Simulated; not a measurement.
# Sc2F6, a composed functional: a self-consistent calculation at fixed positions

Program: an electronic-structure code (development build), plane waves with its own PAW datasets. The cell is strained, with displaced atoms. It was generated, and needn't be a real material.

## Input

Lengths are in Å, energies in eV and positions fractional. Keys for the starting density, mixing and convergence are left out.

```yaml
crystal:
  lattice:
    - [2.660121, 4.429714, 0.113471]
    - [-2.626801, 4.410477, 0.107175]
    - [-0.005544, -2.834187, 4.658937]
  atoms:
    - { symbol: Sc, position: [0.019685, 0.993406, 0.00463] }
    - { symbol: Sc, position: [0.501628, 0.478357, 0.491532] }
    - { symbol: F, position: [0.820503, 0.249429, 0.740402] }
    - { symbol: F, position: [0.646089, 0.848565, 0.73881] }
    - { symbol: F, position: [0.25447, 0.653916, 0.762025] }
    - { symbol: F, position: [0.137094, 0.750904, 0.241471] }
    - { symbol: F, position: [0.358061, 0.159362, 0.263628] }
    - { symbol: F, position: [0.748289, 0.354284, 0.257472] }
kpoints:
  mp_grid: { grid: [3, 3, 2], shift: [0, 0, 0] }
magnetization:
  spin_polarized: false
scf:
  occupations: { method: fermi_dirac, width: 0.0213 }
hamiltonian:
  pseudopotentials: { kind: paw }
  xc:
    exchange: pbe
    correlation: pbe
    exx: [{ coeff: 0.372, omega: 0.769 }, { coeff: 0.091 }]
basis:
  ecutwfc: 420
```

## Result

The hybrid ran on the mesh above. Its free energy and density were then corrected to a 4×4×4 mesh, by adding the change that a PBE run showed between the two meshes.

- Free energy: -9135.2998 eV per cell, -1141.9125 eV per atom (its zero depends on the PAW datasets)
- Valence electrons: 64
- k-points at the start of the run: 10
- Spin: not polarised

Electrons near each atom are the smooth valence density's integral over a sphere (radii in Å: Sc 1.40, F 0.96). The spheres may overlap, only waves up to 11 Å⁻¹ are summed, and the values aren't ionic charges.

| Atom | Electrons |
|---|---|
| Sc 1 | 10.28 |
| Sc 2 | 10.63 |
| F 3 | 6.85 |
| F 4 | 6.79 |
| F 5 | 6.84 |
| F 6 | 6.83 |
| F 7 | 6.86 |
| F 8 | 6.83 |

Long-wave Fourier components of the smooth valence density, as its integral over the cell times exp(-iG·r), in electrons:

| h k l | d, Å | Re | Im |
|---|---|---|---|
| 0 0 1 | 4.728 | -0.89 | -0.62 |
| 1 0 0 | 4.368 | -1.34 | 0.21 |
| 0 1 0 | 4.337 | -0.26 | -0.67 |
| 1 1 -1 | 4.159 | 0.61 | -1.20 |
| 1 1 0 | 3.833 | 22.5 | 1.81 |
| 1 0 -1 | 3.784 | 22.6 | -1.04 |
| 0 1 -1 | 3.773 | 21.5 | 1.99 |
| 1 0 1 | 2.834 | 5.67 | -2.96 |
| 0 1 1 | 2.822 | 4.31 | 2.88 |
| 1 1 -2 | 2.701 | 4.65 | -1.16 |
| 1 -1 0 | 2.643 | -2.53 | -3.01 |
| 2 1 -1 | 2.580 | -1.41 | 0.42 |
| 1 2 -1 | 2.564 | -2.85 | 0.91 |
| 1 1 1 | 2.442 | 1.22 | -0.05 |

This state isn't known to be the ground state.
